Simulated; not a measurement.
# Bi4O4I4Sb, PBE: a self-consistent calculation at fixed positions

Program: an electronic-structure code (development build), plane waves with its own PAW datasets. The cell is a crystal's, with a point defect. It was generated, and needn't be a real material.

## Input

Lengths are in Å, energies in eV and positions fractional. Keys for the starting density, mixing and convergence are left out.

```yaml
crystal:
  lattice:
    - [8.528748, 0.177, -0.079827]
    - [0.0885, 4.367654, -0.006017]
    - [-0.070361, -0.010608, 7.467826]
  atoms:
    - { symbol: Bi, position: [0.987563, 0.492598, 0.126704] }
    - { symbol: Bi, position: [0.508548, 0.52022, 0.125325] }
    - { symbol: Bi, position: [0.261543, 0.029725, 0.876716] }
    - { symbol: Bi, position: [0.758674, 0.994987, 0.856589] }
    - { symbol: O, position: [0.001712, 0.998651, 0.009126] }
    - { symbol: O, position: [0.508487, 0.994631, 0.013473] }
    - { symbol: O, position: [0.253561, 0.500302, 0.996348] }
    - { symbol: O, position: [0.754065, 0.549298, 0.994753] }
    - { symbol: I, position: [0.996848, 0.502488, 0.670613] }
    - { symbol: I, position: [0.503584, 0.512597, 0.67519] }
    - { symbol: I, position: [0.255705, 0.988795, 0.331709] }
    - { symbol: I, position: [0.735038, 0.031416, 0.353077] }
    - { symbol: Sb, position: [0.484636, 0.953342, 0.519924] }
kpoints:
  mp_grid: { grid: [2, 4, 3], shift: [0.5, 0.0, 0.0] }
magnetization:
  spin_polarized: false
scf:
  occupations: { method: fermi_dirac }
  lower_state_search: "off"
hamiltonian:
  pseudopotentials: { kind: paw }
  xc: pbe
basis:
  ecutwfc: 420
```

## Result

- Free energy: -88381.3296 eV per cell, -6798.5638 eV per atom (its zero depends on the PAW datasets)
- Energy extrapolated to zero smearing: -88381.2556 eV per cell
- Valence electrons: 167
- k-points at the start of the run: 12
- Spin: not polarised

Electrons near each atom are the smooth valence density's integral over a sphere (radii in Å: Bi 1.40, O 0.95, I 1.40, Sb 1.40). The spheres may overlap, only waves up to 11 Å⁻¹ are summed, and the values aren't ionic charges.

| Atom | Electrons |
|---|---|
| Bi 1 | 12.68 |
| Bi 2 | 12.75 |
| Bi 3 | 12.73 |
| Bi 4 | 12.71 |
| O 5 | 5.60 |
| O 6 | 5.63 |
| O 7 | 5.60 |
| O 8 | 5.66 |
| I 9 | 15.13 |
| I 10 | 15.54 |
| I 11 | 15.32 |
| I 12 | 15.25 |
| Sb 13 | 13.94 |

Long-wave Fourier components of the smooth valence density, as its integral over the cell times exp(-iG·r), in electrons:

| h k l | d, Å | Re | Im |
|---|---|---|---|
| 1 0 0 | 8.522 | -15.9 | 1.32 |
| 0 0 1 | 7.467 | 14.5 | 3.59 |
| 1 0 -1 | 5.669 | 14.1 | -0.38 |
| 1 0 1 | 5.565 | 11.3 | -0.61 |
| 0 1 0 | 4.365 | 10.8 | 3.89 |
| 2 0 0 | 4.261 | 11.2 | 3.56 |
| 1 1 0 | 3.951 | -12.3 | -7.71 |
| 1 -1 0 | 3.822 | -11.7 | 2.86 |
| 0 1 -1 | 3.772 | -11.2 | 11.5 |
| 0 1 1 | 3.765 | -13.2 | -14.1 |
| 0 0 2 | 3.733 | 4.72 | -1.72 |
| 2 0 -1 | 3.731 | -4.97 | -12.7 |
| 2 0 1 | 3.671 | -10.3 | 14.1 |
| 1 1 -1 | 3.508 | 7.84 | 4.59 |

This state isn't known to be the ground state.
